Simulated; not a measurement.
# S4Cl4Nb2, a composed functional: a self-consistent calculation at fixed positions

Program: an electronic-structure code (development build), plane waves with its own PAW datasets. The cell matches entry 1540014 of the Crystallography Open Database, at 1.015 times its volume per atom.

## Input

Lengths are in Å, energies in eV and positions fractional. Keys for the starting density, mixing and convergence are left out.

```yaml
crystal:
  lattice:
    - [-0.760845, 0.0, 6.287295]
    - [-0.380422, -5.584867, 3.143647]
    - [5.953248, 0.0, 3.143647]
  atoms:
    - { symbol: S, position: [0.856, 0.0, 0.326] }
    - { symbol: S, position: [0.144, 0.0, 0.674] }
    - { symbol: Cl, position: [0.431, 0.584, 0.234] }
    - { symbol: Cl, position: [0.985, 0.584, 0.766] }
    - { symbol: Cl, position: [0.569, 0.416, 0.766] }
    - { symbol: Cl, position: [0.015, 0.416, 0.234] }
    - { symbol: Nb, position: [0.13, 0.74, 0.0] }
    - { symbol: Nb, position: [0.87, 0.26, 0.0] }
    - { symbol: S, position: [0.657, 0.0, 0.146] }
    - { symbol: S, position: [0.343, 0.0, 0.854] }
kpoints:
  mp_grid: { grid: [4, 3, 3], shift: [0.0, 0.5, 0.0] }
magnetization:
  spin_polarized: false
scf:
  occupations: { method: fermi_dirac }
  lower_state_search: "off"
hamiltonian:
  pseudopotentials: { kind: paw }
  xc: { exchange: r2scan, correlation: pbe }
total_charge: -1
basis:
  ecutwfc: 500
```

## Result

- Free energy: -17088.8448 eV per cell, -1708.8845 eV per atom (its zero depends on the PAW datasets)
- Energy extrapolated to zero smearing: -17088.7716 eV per cell
- Valence electrons: 79
- k-points at the start of the run: 19
- Spin: not polarised

Electrons near each atom are the smooth valence density's integral over a sphere (radii in Å: S 1.32, Cl 1.28, Nb 1.40). The spheres may overlap, only waves up to 11 Å⁻¹ are summed, and the values aren't ionic charges.

| Atom | Electrons |
|---|---|
| S 1 | 5.59 |
| S 2 | 5.59 |
| Cl 3 | 6.31 |
| Cl 4 | 6.31 |
| Cl 5 | 6.31 |
| Cl 6 | 6.31 |
| Nb 7 | 11.36 |
| Nb 8 | 11.36 |
| S 9 | 5.60 |
| S 10 | 5.60 |

Long-wave Fourier components of the smooth valence density, as its integral over the cell times exp(-iG·r), in electrons:

| h k l | d, Å | Re | Im |
|---|---|---|---|
| 0 0 1 | 6.288 | 25.6 | 0.00 |
| 0 1 0 | 5.585 | -2.33 | 0.00 |
| 1 0 0 | 5.227 | 15.4 | 0.00 |
| 1 1 0 | 5.227 | 15.4 | 0.00 |
| 1 0 1 | 4.841 | 14.4 | 0.00 |
| 1 1 1 | 4.841 | 14.4 | 0.00 |
| 0 1 1 | 4.176 | -1.43 | 0.00 |
| 0 1 -1 | 4.176 | -1.43 | 0.00 |
| 1 0 -1 | 3.511 | 2.42 | 0.00 |
| 1 1 -1 | 3.511 | 2.42 | 0.00 |
| 1 1 2 | 3.173 | 8.21 | 0.00 |
| 1 0 2 | 3.173 | 8.21 | 0.00 |
| 1 -1 0 | 3.151 | -12.0 | 0.00 |
| 1 2 0 | 3.151 | -12.0 | 0.00 |

This state isn't known to be the ground state.
